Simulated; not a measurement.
# AgCl, PBEsol: a self-consistent calculation at fixed positions

Program: an electronic-structure code (development build), plane waves with its own PAW datasets. The cell matches entry 9008597 of the Crystallography Open Database, at 1.065 times its volume per atom.

## Input

Lengths are in Å, energies in eV and positions fractional. Keys for the starting density, mixing and convergence are left out.

```yaml
crystal:
  lattice:
    - [0.0, 2.792854, 2.792854]
    - [2.792854, 0.0, 2.792854]
    - [2.792854, 2.792854, 0.0]
  atoms:
    - { symbol: Ag, position: [0.5, 0.5, 0.5] }
    - { symbol: Cl, position: [0.0, 0.0, 0.0] }
kpoints:
  mp_grid: { grid: [6, 6, 6], shift: [0.0, 0.0, 0.0] }
magnetization:
  spin_polarized: false
scf:
  occupations: { method: fermi_dirac }
  lower_state_search: "off"
hamiltonian:
  pseudopotentials: { kind: paw }
  xc: pbesol
basis:
  ecutwfc: 420
```

## Result

- Free energy: -8583.7676 eV per cell, -4291.8838 eV per atom (its zero depends on the PAW datasets)
- Energy extrapolated to zero smearing: -8583.7671 eV per cell
- Valence electrons: 26
- k-points at the start of the run: 16
- Spin: not polarised

Electrons near each atom are the smooth valence density's integral over a sphere (radii in Å: Ag 1.40, Cl 1.28). The spheres may overlap, only waves up to 11 Å⁻¹ are summed, and the values aren't ionic charges.

| Atom | Electrons |
|---|---|
| Ag 1 | 17.84 |
| Cl 2 | 6.16 |

Long-wave Fourier components of the smooth valence density, as its integral over the cell times exp(-iG·r), in electrons:

| h k l | d, Å | Re | Im |
|---|---|---|---|
| 0 0 1 | 3.225 | -9.45 | 0.00 |
| 0 1 0 | 3.225 | -9.45 | 0.00 |
| 1 0 0 | 3.225 | -9.45 | 0.00 |
| 1 1 1 | 3.225 | -9.45 | 0.00 |
| 0 1 1 | 2.793 | 15.1 | 0.00 |
| 1 0 1 | 2.793 | 15.1 | 0.00 |
| 1 1 0 | 2.793 | 15.1 | 0.00 |
| 1 2 1 | 1.975 | 9.61 | 0.00 |
| 2 1 1 | 1.975 | 9.61 | 0.00 |
| 0 1 -1 | 1.975 | 9.61 | 0.00 |
| 1 0 -1 | 1.975 | 9.61 | 0.00 |
| 1 1 2 | 1.975 | 9.61 | 0.00 |
| 1 -1 0 | 1.975 | 9.61 | 0.00 |
| 0 1 2 | 1.684 | -5.84 | 0.00 |

This state isn't known to be the ground state.
